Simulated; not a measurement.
# RbF3Cr, revPBE with spin-orbit coupling: a self-consistent calculation at fixed positions

Program: an electronic-structure code (development build), plane waves with its own PAW datasets. The cell is a known structure type with other elements put in, at an estimated volume. It was generated, and needn't be a real material.

## Input

Lengths are in Å, energies in eV and positions fractional. Keys for the starting density, mixing and convergence are left out.

```yaml
crystal:
  lattice:
    - [4.133064, 0.0, 0.0]
    - [0.0, 4.133064, 0.0]
    - [0.0, 0.0, 4.133064]
  atoms:
    - { symbol: Rb, position: [0.0, 0.0, 0.0] }
    - { symbol: F, position: [0.5, 0.5, 0.0] }
    - { symbol: F, position: [0.0, 0.5, 0.5] }
    - { symbol: F, position: [0.5, 0.0, 0.5] }
    - { symbol: Cr, position: [0.5, 0.5, 0.5], spin: 3, spin_axis: [0.0, 0.0, 1.0] }
kpoints:
  mp_grid: { grid: [4, 4, 4], shift: [0.5, 0.5, 0.5] }
magnetization:
  noncollinear: true
  spin_orbit: true
scf:
  occupations: { method: fermi_dirac }
hamiltonian:
  pseudopotentials: { kind: paw_fr }
  xc: revpbe
basis:
  ecutwfc: 420
```

## Result

- Free energy: -9087.2030 eV per cell, -1817.4406 eV per atom (its zero depends on the PAW datasets)
- Energy extrapolated to zero smearing: -9087.1903 eV per cell
- Valence electrons: 44
- k-points at the start of the run: 6
- Spin: spinor wavefunctions
- Total spin moment of the cell: about (0.0, 0.0, 4.0) μB

Electrons near each atom are the smooth valence density's integral over a sphere (radii in Å: Rb 1.40, F 0.96, Cr 1.40). The spheres may overlap, only waves up to 11 Å⁻¹ are summed, and the values aren't ionic charges. The spin moments are the program's own, under a smooth weight round each atom that overlaps its neighbours', so an atom can show some of a neighbour's spin and they needn't add up to the total.

| Atom | Electrons | Spin moment (x, y, z), μB |
|---|---|---|
| Rb 1 | 7.51 | 0.00, 0.00, 0.00 |
| F 2 | 6.75 | 0.00, 0.00, 0.28 |
| F 3 | 6.75 | 0.00, 0.00, 0.28 |
| F 4 | 6.75 | 0.00, 0.00, 0.28 |
| Cr 5 | 13.42 | 0.00, 0.00, 3.40 |

Long-wave Fourier components of the smooth valence density, as the integral over the cell of the density times exp(-iG·r), in electrons:

| h k l | d, Å | Re | Im |
|---|---|---|---|
| 0 0 1 | 4.133 | -11.5 | 0.00 |
| 0 1 0 | 4.133 | -11.5 | 0.00 |
| 1 0 0 | 4.133 | -11.5 | 0.00 |
| 0 1 1 | 2.922 | 7.84 | 0.00 |
| 0 1 -1 | 2.922 | 7.84 | 0.00 |
| 1 0 1 | 2.922 | 7.84 | 0.00 |
| 1 0 -1 | 2.922 | 7.84 | 0.00 |
| 1 1 0 | 2.922 | 7.84 | 0.00 |
| 1 -1 0 | 2.922 | 7.84 | 0.00 |
| 1 1 1 | 2.386 | 9.10 | 0.00 |
| 1 1 -1 | 2.386 | 9.10 | 0.00 |
| 1 -1 1 | 2.386 | 9.10 | 0.00 |
| 1 -1 -1 | 2.386 | 9.10 | 0.00 |
| 0 0 2 | 2.067 | 21.5 | 0.00 |

This state isn't known to be the ground state.
